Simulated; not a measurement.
# O4S2Sc4, r2SCAN: a self-consistent calculation at fixed positions

Program: an electronic-structure code (development build), plane waves with its own PAW datasets. The cell is strained, with displaced atoms. It was generated, and needn't be a real material.

## Input

Lengths are in Å, energies in eV and positions fractional. Keys for the starting density, mixing and convergence are left out.

```yaml
crystal:
  lattice:
    - [1.777349, 3.100417, 0.080332]
    - [-1.744292, 3.081332, -0.027551]
    - [0.383733, 0.108391, 12.689755]
  atoms:
    - { symbol: O, position: [0.305149, 0.348558, 0.078406] }
    - { symbol: O, position: [0.670684, 0.683601, 0.575382] }
    - { symbol: O, position: [0.349868, 0.304329, 0.434648] }
    - { symbol: O, position: [0.674491, 0.658332, 0.924789] }
    - { symbol: S, position: [0.031438, 0.960463, 0.238315] }
    - { symbol: S, position: [0.000371, 0.988475, 0.752059] }
    - { symbol: Sc, position: [0.333701, 0.322343, 0.919057] }
    - { symbol: Sc, position: [0.615401, 0.680886, 0.3898] }
    - { symbol: Sc, position: [0.328508, 0.313669, 0.60346] }
    - { symbol: Sc, position: [0.617177, 0.667221, 0.103657] }
kpoints:
  mp_grid: { grid: [6, 6, 2], shift: [0.5, 0.5, 0.0] }
magnetization:
  spin_polarized: false
scf:
  occupations: { method: fermi_dirac }
  lower_state_search: "off"
hamiltonian:
  pseudopotentials: { kind: paw }
  xc: r2scan
basis:
  ecutwfc: 500
```

## Result

- Free energy: -12669.0067 eV per cell, -1266.9007 eV per atom (its zero depends on the PAW datasets)
- Energy extrapolated to zero smearing: -12668.9895 eV per cell
- Valence electrons: 80
- k-points at the start of the run: 36
- Spin: not polarised

Electrons near each atom are the smooth valence density's integral over a sphere (radii in Å: O 0.95, S 1.32, Sc 1.40). The spheres may overlap, only waves up to 11 Å⁻¹ are summed, and the values aren't ionic charges.

| Atom | Electrons |
|---|---|
| O 1 | 5.85 |
| O 2 | 5.78 |
| O 3 | 5.79 |
| O 4 | 5.79 |
| S 5 | 5.51 |
| S 6 | 5.36 |
| Sc 7 | 10.05 |
| Sc 8 | 9.74 |
| Sc 9 | 9.93 |
| Sc 10 | 10.01 |

Long-wave Fourier components of the smooth valence density, as the integral over the cell of the density times exp(-iG·r), in electrons:

| h k l | d, Å | Re | Im |
|---|---|---|---|
| 0 0 1 | 12.671 | 1.35 | -1.27 |
| 0 0 2 | 6.335 | 15.0 | -2.13 |
| 0 0 3 | 4.224 | 1.81 | 1.11 |
| 0 0 4 | 3.168 | -19.5 | 2.57 |
| 1 1 0 | 3.090 | -15.8 | -1.80 |
| 1 0 0 | 3.070 | -19.0 | -3.12 |
| 0 1 0 | 3.043 | -14.4 | 0.58 |
| 1 0 1 | 3.026 | 4.42 | 1.83 |
| 1 1 1 | 3.014 | -5.25 | -2.24 |
| 1 1 -1 | 2.991 | 7.53 | 2.13 |
| 0 1 -1 | 2.990 | -8.71 | -0.66 |
| 1 0 -1 | 2.942 | -2.51 | -2.96 |
| 0 1 1 | 2.930 | 4.15 | 0.76 |
| 1 0 2 | 2.831 | -15.9 | -2.77 |

This state isn't known to be the ground state.
